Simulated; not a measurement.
# Mn4Sn4Gd4, PBE: a self-consistent calculation at fixed positions

Program: an electronic-structure code (development build), plane waves with its own PAW datasets. The cell is a known structure type with other elements put in, at an estimated volume. It was generated, and needn't be a real material.

## Input

Lengths are in Å, energies in eV and positions fractional. Keys for the starting density, mixing and convergence are left out.

```yaml
crystal:
  lattice:
    - [7.402417, 0.0, 0.0]
    - [0.0, 4.323261, 0.0]
    - [0.0, 0.0, 8.501376]
  atoms:
    - { symbol: Mn, position: [0.057, 0.25, 0.487] }
    - { symbol: Mn, position: [0.443, 0.75, 0.987] }
    - { symbol: Mn, position: [0.557, 0.25, 0.013] }
    - { symbol: Mn, position: [0.943, 0.75, 0.513] }
    - { symbol: Sn, position: [0.734, 0.25, 0.73] }
    - { symbol: Sn, position: [0.766, 0.75, 0.23] }
    - { symbol: Sn, position: [0.234, 0.25, 0.77] }
    - { symbol: Sn, position: [0.266, 0.75, 0.27] }
    - { symbol: Gd, position: [0.546, 0.25, 0.362] }
    - { symbol: Gd, position: [0.954, 0.75, 0.862] }
    - { symbol: Gd, position: [0.046, 0.25, 0.138] }
    - { symbol: Gd, position: [0.454, 0.75, 0.638] }
kpoints:
  mp_grid: { grid: [3, 4, 2], shift: [0.0, 0.0, 0.5] }
magnetization:
  spin_polarized: false
scf:
  occupations: { method: gaussian, width: 0.0508 }
  lower_state_search: "off"
hamiltonian:
  pseudopotentials: { kind: paw }
  xc: pbe
basis:
  ecutwfc: 420
```

## Result

- Free energy: -76989.1023 eV per cell, -6415.7585 eV per atom (its zero depends on the PAW datasets)
- Energy extrapolated to zero smearing: -76989.0496 eV per cell
- Valence electrons: 188
- k-points at the start of the run: 6
- Spin: not polarised

Electrons near each atom are the smooth valence density's integral over a sphere (radii in Å: Mn 1.40, Sn 1.40, Gd 1.40). The spheres may overlap, only waves up to 11 Å⁻¹ are summed, and the values aren't ionic charges.

| Atom | Electrons |
|---|---|
| Mn 1 | 14.41 |
| Mn 2 | 14.41 |
| Mn 3 | 14.41 |
| Mn 4 | 14.41 |
| Sn 5 | 12.38 |
| Sn 6 | 12.38 |
| Sn 7 | 12.38 |
| Sn 8 | 12.38 |
| Gd 9 | 15.97 |
| Gd 10 | 15.97 |
| Gd 11 | 15.97 |
| Gd 12 | 15.97 |

Long-wave Fourier components of the smooth valence density, as its integral over the cell times exp(-iG·r), in electrons:

| h k l | d, Å | Re | Im |
|---|---|---|---|
| 1 0 1 | 5.583 | -12.1 | 0.00 |
| 1 0 -1 | 5.583 | -12.1 | 0.00 |
| 0 0 2 | 4.251 | -0.55 | 0.00 |
| 0 1 1 | 3.854 | -3.39 | 0.00 |
| 0 1 -1 | 3.854 | 3.39 | 0.00 |
| 2 0 0 | 3.701 | 38.7 | 0.00 |
| 1 0 2 | 3.686 | -1.67 | 0.00 |
| 1 0 -2 | 3.686 | 1.67 | 0.00 |
| 1 1 1 | 3.418 | 2.55 | 0.00 |
| 1 1 -1 | 3.418 | 2.55 | 0.00 |
| 1 -1 1 | 3.418 | -2.55 | 0.00 |
| 1 -1 -1 | 3.418 | -2.55 | 0.00 |
| 2 0 1 | 3.393 | -14.6 | 0.00 |
| 2 0 -1 | 3.393 | 14.6 | 0.00 |

This state isn't known to be the ground state.
